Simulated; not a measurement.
# LaO2, a composed functional: a self-consistent calculation at fixed positions

Program: an electronic-structure code (development build), plane waves with its own PAW datasets. The cell is a crystal's, with a point defect. It was generated, and needn't be a real material.

## Input

Lengths are in Å, energies in eV and positions fractional. Keys for the starting density, mixing and convergence are left out.

```yaml
crystal:
  lattice:
    - [3.822529, 0.049342, 0.062888]
    - [-1.868533, 3.223747, -0.033078]
    - [0.081624, -2.168913, 6.550087]
  atoms:
    - { symbol: La, position: [0.468341, 0.005501, 0.525205] }
    - { symbol: O, position: [0.249087, 0.45041, 0.672046] }
    - { symbol: O, position: [0.776049, 0.576146, 0.326305] }
kpoints:
  mp_grid: { grid: [6, 6, 3], shift: [0.5, 0.0, 0.5] }
magnetization:
  spin_polarized: false
scf:
  occupations: { method: gaussian, width: 0.1941 }
  lower_state_search: "off"
hamiltonian:
  pseudopotentials: { kind: paw }
  xc:
    exchange: { pbe: { weight: 1.0, kappa: 1.067, mu: 0.1816 } }
    correlation: pbe
basis:
  ecutwfc: 420
```

## Result

- Free energy: -7346.6420 eV per cell, -2448.8807 eV per atom (its zero depends on the PAW datasets)
- Energy extrapolated to zero smearing: -7346.5722 eV per cell
- Valence electrons: 23
- k-points at the start of the run: 54
- Spin: not polarised

Electrons near each atom are the smooth valence density's integral over a sphere (radii in Å: La 1.40, O 0.95). The spheres may overlap, only waves up to 11 Å⁻¹ are summed, and the values aren't ionic charges.

| Atom | Electrons |
|---|---|
| La 1 | 8.30 |
| O 2 | 5.59 |
| O 3 | 5.44 |

Long-wave Fourier components of the smooth valence density, as its integral over the cell times exp(-iG·r), in electrons:

| h k l | d, Å | Re | Im |
|---|---|---|---|
| 0 0 1 | 6.546 | -13.7 | 1.29 |
| 1 0 0 | 3.299 | -3.79 | -1.06 |
| 0 0 2 | 3.273 | -0.76 | -1.58 |
| 0 1 -1 | 3.205 | -3.60 | -0.55 |
| 1 -1 0 | 3.197 | -1.42 | -0.94 |
| 1 0 -1 | 3.128 | -4.44 | 2.26 |
| 1 -1 1 | 3.118 | -4.84 | 0.23 |
| 0 1 0 | 3.082 | -4.21 | 0.54 |
| 1 0 1 | 2.793 | 10.8 | -0.38 |
| 0 1 -2 | 2.711 | 10.2 | 0.28 |
| 1 -1 -1 | 2.678 | 8.88 | 1.24 |
| 1 -1 2 | 2.543 | 1.85 | 0.27 |
| 1 0 -2 | 2.506 | 3.52 | -1.94 |
| 0 1 1 | 2.501 | 3.17 | 0.04 |

This state isn't known to be the ground state.
